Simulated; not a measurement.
# NaO2Rh, PBE: a self-consistent calculation at fixed positions

Program: an electronic-structure code (development build), plane waves with its own PAW datasets. The cell is strained, with displaced atoms. It was generated, and needn't be a real material.

## Input

Lengths are in Å, energies in eV and positions fractional. Keys for the starting density, mixing and convergence are left out.

```yaml
crystal:
  lattice:
    - [3.194666, -0.032802, -0.056585]
    - [-1.62574, 2.601851, 0.025055]
    - [-0.075626, -1.729877, 5.098248]
  atoms:
    - { symbol: Na, position: [0.984789, 0.040329, 0.022425] }
    - { symbol: O, position: [0.225816, 0.48948, 0.713984] }
    - { symbol: O, position: [0.815084, 0.55385, 0.323189] }
    - { symbol: Rh, position: [0.505752, 0.02319, 0.515592] }
kpoints:
  mp_grid: { grid: [7, 7, 4], shift: [0.5, 0.5, 0.5] }
magnetization:
  spin_polarized: false
scf:
  occupations: { method: gaussian, width: 0.0993 }
  lower_state_search: "off"
hamiltonian:
  pseudopotentials: { kind: paw }
  xc: pbe
basis:
  ecutwfc: 420
```

## Result

- Free energy: -9023.2438 eV per cell, -2255.8110 eV per atom (its zero depends on the PAW datasets)
- Energy extrapolated to zero smearing: -9023.2438 eV per cell
- Valence electrons: 38
- k-points at the start of the run: 98
- Spin: not polarised

Electrons near each atom are the smooth valence density's integral over a sphere (radii in Å: Na 1.40, O 0.95, Rh 1.40). The spheres may overlap, only waves up to 11 Å⁻¹ are summed, and the values aren't ionic charges.

| Atom | Electrons |
|---|---|
| Na 1 | 8.55 |
| O 2 | 5.71 |
| O 3 | 5.75 |
| Rh 4 | 16.90 |

Long-wave Fourier components of the smooth valence density, as the integral over the cell of the density times exp(-iG·r), in electrons:

| h k l | d, Å | Re | Im |
|---|---|---|---|
| 0 0 1 | 5.094 | -9.95 | 0.71 |
| 1 -1 0 | 2.713 | -4.36 | 1.13 |
| 1 0 0 | 2.636 | -1.02 | 0.68 |
| 1 0 -1 | 2.564 | 7.32 | 2.13 |
| 1 -1 1 | 2.557 | 8.05 | 2.19 |
| 0 1 -1 | 2.550 | -1.92 | -0.28 |
| 0 0 2 | 2.547 | 8.84 | -2.06 |
| 0 1 0 | 2.446 | 7.15 | -1.78 |
| 1 -1 -1 | 2.260 | 19.6 | 5.20 |
| 1 0 1 | 2.167 | 18.4 | -2.59 |
| 0 1 -2 | 2.144 | 18.8 | 1.10 |
| 1 0 -2 | 2.053 | 0.50 | 1.13 |
| 1 -1 2 | 2.012 | 2.61 | 0.02 |
| 0 1 1 | 1.971 | 1.39 | -1.18 |

This state isn't known to be the ground state.
